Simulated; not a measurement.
# SrO6GeTe, PBE: a self-consistent calculation at fixed positions

Program: an electronic-structure code (development build), plane waves with its own PAW datasets. The cell matches entry 1522217 of the Crystallography Open Database, at 1.037 times its volume per atom.

## Input

Lengths are in Å, energies in eV and positions fractional. Keys for the starting density, mixing and convergence are left out.

```yaml
crystal:
  lattice:
    - [2.563345, 4.439844, 0.0]
    - [-2.563345, 4.439844, 0.0]
    - [0.0, 0.0, 5.469046]
  atoms:
    - { symbol: Sr, position: [0.0, 0.0, 0.0] }
    - { symbol: O, position: [0.38, 0.625, 0.3111] }
    - { symbol: O, position: [0.995, 0.38, 0.3111] }
    - { symbol: O, position: [0.625, 0.995, 0.3111] }
    - { symbol: O, position: [0.995, 0.625, 0.6889] }
    - { symbol: O, position: [0.625, 0.38, 0.6889] }
    - { symbol: O, position: [0.38, 0.995, 0.6889] }
    - { symbol: Ge, position: [0.6667, 0.6666, 0.5] }
    - { symbol: Te, position: [0.3333, 0.3334, 0.5] }
kpoints:
  mp_grid: { grid: [4, 4, 4], shift: [0.0, 0.0, 0.5] }
magnetization:
  spin_polarized: false
scf:
  occupations: { method: fermi_dirac }
  lower_state_search: "off"
hamiltonian:
  pseudopotentials: { kind: paw }
  xc: pbe
basis:
  ecutwfc: 420
```

## Result

- Free energy: -18224.7417 eV per cell, -2024.9713 eV per atom (its zero depends on the PAW datasets)
- Energy extrapolated to zero smearing: -18224.7417 eV per cell
- Valence electrons: 76
- k-points at the start of the run: 20
- Spin: not polarised

Electrons near each atom are the smooth valence density's integral over a sphere (radii in Å: Sr 1.40, O 0.95, Ge 1.40, Te 1.40). The spheres may overlap, only waves up to 11 Å⁻¹ are summed, and the values aren't ionic charges.

| Atom | Electrons |
|---|---|
| Sr 1 | 8.00 |
| O 2 | 5.79 |
| O 3 | 5.79 |
| O 4 | 5.79 |
| O 5 | 5.79 |
| O 6 | 5.79 |
| O 7 | 5.79 |
| Ge 8 | 14.55 |
| Te 9 | 15.36 |

Long-wave Fourier components of the smooth valence density, as its integral over the cell times exp(-iG·r), in electrons:

| h k l | d, Å | Re | Im |
|---|---|---|---|
| 0 0 1 | 5.469 | -30.0 | 0.00 |
| 1 0 0 | 4.440 | -9.50 | 0.12 |
| 1 1 0 | 4.440 | -9.50 | -0.12 |
| 0 1 0 | 4.440 | -9.51 | 0.12 |
| 1 0 1 | 3.447 | 17.1 | -0.21 |
| 1 0 -1 | 3.447 | 17.1 | -0.21 |
| 1 1 1 | 3.447 | 17.1 | 0.21 |
| 1 1 -1 | 3.447 | 17.1 | 0.21 |
| 0 1 1 | 3.447 | 17.1 | -0.21 |
| 0 1 -1 | 3.447 | 17.1 | -0.21 |
| 0 0 2 | 2.735 | 3.41 | 0.00 |
| 2 1 0 | 2.563 | 9.11 | 0.00 |
| 1 2 0 | 2.563 | 9.11 | 0.00 |
| 1 -1 0 | 2.563 | 9.11 | 0.00 |

This state isn't known to be the ground state.
